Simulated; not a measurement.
# Zr2La2Cd2Te6, a composed functional: a self-consistent calculation at fixed positions

Program: an electronic-structure code (development build), plane waves with its own PAW datasets. The cell is a known structure type with other elements put in, at an estimated volume. It was generated, and needn't be a real material.

## Input

Lengths are in Å, energies in eV and positions fractional. Keys for the starting density, mixing and convergence are left out.

```yaml
crystal:
  lattice:
    - [4.376953, 0.0, 0.0]
    - [2.188477, -7.878931, 0.0]
    - [0.0, 0.0, -11.480162]
  atoms:
    - { symbol: Zr, position: [0.74568, 0.50864, 0.75] }
    - { symbol: Zr, position: [0.25432, 0.49136, 0.25] }
    - { symbol: La, position: [0.0, 0.0, 0.5] }
    - { symbol: La, position: [0.0, 0.0, 0.0] }
    - { symbol: Cd, position: [0.46032, 0.07936, 0.75] }
    - { symbol: Cd, position: [0.53968, 0.92064, 0.25] }
    - { symbol: Te, position: [0.0644, 0.8712, 0.75] }
    - { symbol: Te, position: [0.9356, 0.1288, 0.25] }
    - { symbol: Te, position: [0.37156, 0.25688, 0.55545] }
    - { symbol: Te, position: [0.62844, 0.74312, 0.05545] }
    - { symbol: Te, position: [0.62844, 0.74312, 0.44455] }
    - { symbol: Te, position: [0.37156, 0.25688, 0.94455] }
kpoints:
  mp_grid: { grid: [4, 3, 2], shift: [0.5, 0.5, 0.5] }
magnetization:
  spin_polarized: false
scf:
  occupations: { method: methfessel_paxton, width: 0.1893 }
  lower_state_search: "off"
hamiltonian:
  pseudopotentials: { kind: paw }
  xc: { exchange: { rpw86: 0.43, rpbe: 0.57 }, correlation: pbe }
basis:
  ecutwfc: 420
```

## Result

- Free energy: -79572.1143 eV per cell, -6631.0095 eV per atom (its zero depends on the PAW datasets)
- Energy extrapolated to zero smearing: -79572.1158 eV per cell
- Valence electrons: 182
- k-points at the start of the run: 6
- Spin: not polarised

Electrons near each atom are the smooth valence density's integral over a sphere (radii in Å: Zr 1.40, La 1.40, Cd 1.40, Te 1.40). The spheres may overlap, only waves up to 11 Å⁻¹ are summed, and the values aren't ionic charges.

| Atom | Electrons |
|---|---|
| Zr 1 | 9.67 |
| Zr 2 | 9.67 |
| La 3 | 8.34 |
| La 4 | 8.34 |
| Cd 5 | 18.98 |
| Cd 6 | 18.98 |
| Te 7 | 14.28 |
| Te 8 | 14.28 |
| Te 9 | 14.22 |
| Te 10 | 14.22 |
| Te 11 | 14.22 |
| Te 12 | 14.22 |

Long-wave Fourier components of the smooth valence density, as its integral over the cell times exp(-iG·r), in electrons:

| h k l | d, Å | Re | Im |
|---|---|---|---|
| 0 1 0 | 7.879 | 47.8 | 0.00 |
| 0 1 1 | 6.496 | 15.1 | 0.00 |
| 0 1 -1 | 6.496 | -15.1 | 0.00 |
| 0 0 2 | 5.740 | -23.6 | 0.00 |
| 0 1 2 | 4.639 | -17.6 | 0.00 |
| 0 1 -2 | 4.639 | -17.6 | 0.00 |
| 1 0 0 | 4.217 | -30.0 | 0.00 |
| 1 1 0 | 4.217 | -30.0 | 0.00 |
| 1 0 1 | 3.959 | 13.1 | 0.00 |
| 1 0 -1 | 3.959 | -13.1 | 0.00 |
| 1 1 1 | 3.959 | -13.1 | 0.00 |
| 1 1 -1 | 3.959 | 13.1 | 0.00 |
| 0 2 0 | 3.939 | -3.27 | 0.00 |
| 0 2 1 | 3.726 | 3.59 | 0.00 |

This state isn't known to be the ground state.
